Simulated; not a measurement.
# Mn2N2, PBEsol: a self-consistent calculation at fixed positions

Program: an electronic-structure code (development build), plane waves with its own PAW datasets. The cell is a known structure type with other elements put in, at an estimated volume. It was generated, and needn't be a real material.

## Input

Lengths are in Å, energies in eV and positions fractional. Keys for the starting density, mixing and convergence are left out.

```yaml
crystal:
  lattice:
    - [4.24559245, 2.12279623, 2.12279623]
    - [2.12279623, 4.24559245, 2.12279623]
    - [2.12279623, 2.12279623, 4.24559245]
  atoms:
    - { symbol: Mn, position: [0.0, 0.0, 0.0], spin: 4.0 }
    - { symbol: Mn, position: [0.5, 0.5, 0.5], spin: 4.0 }
    - { symbol: "N", position: [0.25, 0.25, 0.25] }
    - { symbol: "N", position: [0.75, 0.75, 0.75] }
kpoints:
  mp_grid: { grid: [7, 7, 7], shift: [0.5, 0.5, 0.5] }
magnetization:
  spin_polarized: true
scf:
  occupations: { method: gaussian, width: 0.0157 }
hamiltonian:
  pseudopotentials: { kind: paw }
  xc: pbesol
basis:
  ecutwfc: 420
```

## Result

- Free energy: -8495.3285 eV per cell, -2123.8321 eV per atom (its zero depends on the PAW datasets)
- Energy extrapolated to zero smearing: -8495.3284 eV per cell
- Valence electrons: 40
- k-points at the start of the run: 44
- Spin: collinear
- Total spin moment of the cell: about 6.8 μB

Electrons near each atom are the smooth valence density's integral over a sphere (radii in Å: Mn 1.40, N 1.02). The spheres may overlap, only waves up to 11 Å⁻¹ are summed, and the values aren't ionic charges. The spin moments are the program's own, from other spheres that don't overlap.

| Atom | Electrons | Spin moment, μB |
|---|---|---|
| Mn 1 | 14.78 | 3.01 |
| Mn 2 | 14.78 | 3.01 |
| N 3 | 4.86 | 0.04 |
| N 4 | 4.86 | 0.04 |

Long-wave Fourier components of the smooth valence density, as its integral over the cell times exp(-iG·r), in electrons:

| h k l | d, Å | Re | Im |
|---|---|---|---|
| 2 2 2 | 2.451 | 12.4 | 0.00 |
| 1 1 0 | 2.451 | 12.4 | 0.00 |
| 0 1 1 | 2.451 | 12.4 | 0.00 |
| 1 0 1 | 2.451 | 12.4 | 0.00 |
| 1 2 1 | 2.123 | 20.4 | 0.00 |
| 2 1 1 | 2.123 | 20.4 | 0.00 |
| 1 1 2 | 2.123 | 20.4 | 0.00 |
| 2 3 3 | 1.501 | 12.5 | 0.00 |
| 3 2 3 | 1.501 | 12.5 | 0.00 |
| 3 3 2 | 1.501 | 12.5 | 0.00 |
| 0 1 -1 | 1.501 | 12.5 | 0.00 |
| 1 0 -1 | 1.501 | 12.5 | 0.00 |
| 1 -1 0 | 1.501 | 12.5 | 0.00 |
| 3 3 4 | 1.280 | 6.71 | 0.00 |

This state isn't known to be the ground state.
